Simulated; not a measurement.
# F2O2KAm, r2SCAN +U with spin-orbit coupling: a self-consistent calculation at fixed positions

Program: an electronic-structure code (development build), plane waves with its own PAW datasets. The cell matches entry 4124620 of the Crystallography Open Database, at 1.013 times its volume per atom.

## Input

Lengths are in Å, energies in eV and positions fractional. Keys for the starting density, mixing and convergence are left out.

```yaml
crystal:
  lattice:
    - [1.317928, -4.026242, 0.0]
    - [5.491097, 4.026242, 0.0]
    - [0.0, -2.228821, 3.602767]
  atoms:
    - { symbol: F, position: [0.356, 0.068, 0.356] }
    - { symbol: F, position: [0.644, 0.932, 0.644] }
    - { symbol: O, position: [0.102, 0.306, 0.102] }
    - { symbol: O, position: [0.898, 0.694, 0.898] }
    - { symbol: K, position: [0.5, 0.5, 0.5] }
    - { symbol: Am, position: [0.0, 0.0, 0.0] }
kpoints:
  mp_grid: { grid: [5, 3, 5], shift: [0.0, 0.0, 0.0] }
magnetization:
  noncollinear: true
  spin_orbit: true
scf:
  occupations: { method: fermi_dirac }
hamiltonian:
  pseudopotentials: { kind: paw_fr }
  xc: r2scan
  hubbard:
    projectors: all-electron-ortho-atomic
    sites: [{ species: Am, l: f, u_eff: 3.67 }]
basis:
  ecutwfc: 500
```

## Result

- Free energy: -19895.8590 eV per cell, -3315.9765 eV per atom (its zero depends on the PAW datasets)
- Energy extrapolated to zero smearing: -19895.8590 eV per cell
- Valence electrons: 52
- k-points at the start of the run: 24
- Spin: spinor wavefunctions, with every site's spin moment under 0.01 μB

Electrons near each atom are the smooth valence density's integral over a sphere (radii in Å: F 0.96, O 0.95, K 1.40, Am 1.40). The spheres may overlap, only waves up to 11 Å⁻¹ are summed, and the values aren't ionic charges.

| Atom | Electrons |
|---|---|
| F 1 | 6.75 |
| F 2 | 6.75 |
| O 3 | 5.66 |
| O 4 | 5.66 |
| K 5 | 7.87 |
| Am 6 | 14.59 |

Eigenvalues of the Hubbard occupation matrices (spin and orbital together):

- Am 6 5f: 0.01 0.01 0.03 0.03 0.13 0.13 0.17 0.17 0.62 0.62 1.00 1.00 1.00 1.00

Long-wave Fourier components of the smooth valence density, as the integral over the cell of the density times exp(-iG·r), in electrons:

| h k l | d, Å | Re | Im |
|---|---|---|---|
| 0 1 0 | 6.354 | 14.6 | 0.00 |
| 0 0 1 | 3.603 | 4.79 | 0.00 |
| 1 0 0 | 3.603 | 4.79 | 0.00 |
| 1 -1 1 | 3.603 | 4.79 | 0.00 |
| 0 1 -1 | 3.424 | 15.3 | 0.00 |
| 1 -1 0 | 3.424 | 15.3 | 0.00 |
| 1 0 1 | 3.424 | 15.3 | 0.00 |
| 0 2 0 | 3.177 | 14.5 | 0.00 |
| 0 1 1 | 2.907 | -3.95 | 0.00 |
| 1 1 0 | 2.907 | -3.95 | 0.00 |
| 1 -2 1 | 2.907 | -3.95 | 0.00 |
| 0 2 -1 | 2.644 | -3.49 | 0.00 |
| 1 1 1 | 2.644 | -3.49 | 0.00 |
| 1 -2 0 | 2.644 | -3.49 | 0.00 |

A later search on this cell and these settings reached a state 277 meV per atom lower, so the state above isn't the ground state. An open f shell has many self-consistent states, and a run often ends in a higher one.
